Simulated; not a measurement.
# OC3NH9, revPBE: a self-consistent calculation at fixed positions

Program: an electronic-structure code (development build), plane waves with its own PAW datasets. The system is an isolated atom, molecule or cluster in a periodic box.

## Input

Lengths are in Å, energies in eV and positions fractional. Keys for the starting density, mixing and convergence are left out.

```yaml
crystal:
  lattice:
    - [11.998694, 0.0, 0.0]
    - [0.0, 11.219902, 0.0]
    - [0.0, 0.0, 12.759688]
  atoms:
    - { symbol: O, position: [0.429432828, 0.528195093, 0.39281154] }
    - { symbol: C, position: [0.481779344, 0.455953526, 0.469938611] }
    - { symbol: C, position: [0.598047309, 0.507027289, 0.493940415] }
    - { symbol: "N", position: [0.41381476, 0.452939952, 0.562891132] }
    - { symbol: C, position: [0.396229456, 0.57446962, 0.601153018] }
    - { symbol: H, position: [0.475272966, 0.514190834, 0.326660203] }
    - { symbol: H, position: [0.490947193, 0.371490076, 0.438204578] }
    - { symbol: H, position: [0.596092531, 0.603363566, 0.485989245] }
    - { symbol: H, position: [0.623709386, 0.477316349, 0.566320798] }
    - { symbol: H, position: [0.652622013, 0.473818141, 0.432558025] }
    - { symbol: H, position: [0.463194584, 0.412481005, 0.61898751] }
    - { symbol: H, position: [0.478076549, 0.612875, 0.620969559] }
    - { symbol: H, position: [0.357905166, 0.628509924, 0.542732777] }
    - { symbol: H, position: [0.347377987, 0.574450449, 0.673339797] }
kpoints:
  mp_grid: { grid: [1, 1, 1], shift: [0.0, 0.0, 0.0] }
magnetization:
  spin_polarized: false
scf:
  occupations: { method: gaussian, width: 0.1262 }
  lower_state_search: "off"
hamiltonian:
  pseudopotentials: { kind: paw }
  xc: revpbe
basis:
  ecutwfc: 420
```

## Result

- Free energy: -1853.9601 eV per cell, -132.4257 eV per atom (its zero depends on the PAW datasets)
- Energy extrapolated to zero smearing: -1853.9601 eV per cell
- Valence electrons: 32
- k-points at the start of the run: 1
- Spin: not polarised

Electrons near each atom are the smooth valence density's integral over a sphere (radii in Å: O 0.95, C 1.06, N 1.02, H 0.66). The spheres may overlap, only waves up to 11 Å⁻¹ are summed, and the values aren't ionic charges.

| Atom | Electrons |
|---|---|
| O 1 | 5.92 |
| C 2 | 5.00 |
| C 3 | 4.73 |
| N 4 | 5.51 |
| C 5 | 4.73 |
| H 6 | 0.94 |
| H 7 | 0.98 |
| H 8 | 0.88 |
| H 9 | 0.96 |
| H 10 | 0.89 |
| H 11 | 0.95 |
| H 12 | 0.89 |
| H 13 | 0.91 |
| H 14 | 0.88 |

Long-wave Fourier components of the smooth valence density, as its integral over the cell times exp(-iG·r), in electrons:

| h k l | d, Å | Re | Im |
|---|---|---|---|
| 0 0 1 | 12.760 | -26.9 | 0.76 |
| 1 0 0 | 11.999 | -26.5 | -5.88 |
| 0 1 0 | 11.220 | -28.8 | 1.44 |
| 1 0 1 | 8.741 | 24.1 | 4.04 |
| 1 0 -1 | 8.741 | 20.5 | 4.04 |
| 0 1 1 | 8.426 | 23.5 | -0.88 |
| 0 1 -1 | 8.426 | 25.0 | -0.51 |
| 1 1 0 | 8.195 | 25.0 | 4.24 |
| 1 -1 0 | 8.195 | 22.7 | 5.77 |
| 1 1 1 | 6.895 | -21.7 | -3.10 |
| 1 1 -1 | 6.895 | -19.9 | -3.23 |
| 1 -1 1 | 6.895 | -21.3 | -4.47 |
| 1 -1 -1 | 6.895 | -17.6 | -2.72 |
| 0 0 2 | 6.380 | 15.1 | -1.02 |

This state isn't known to be the ground state.
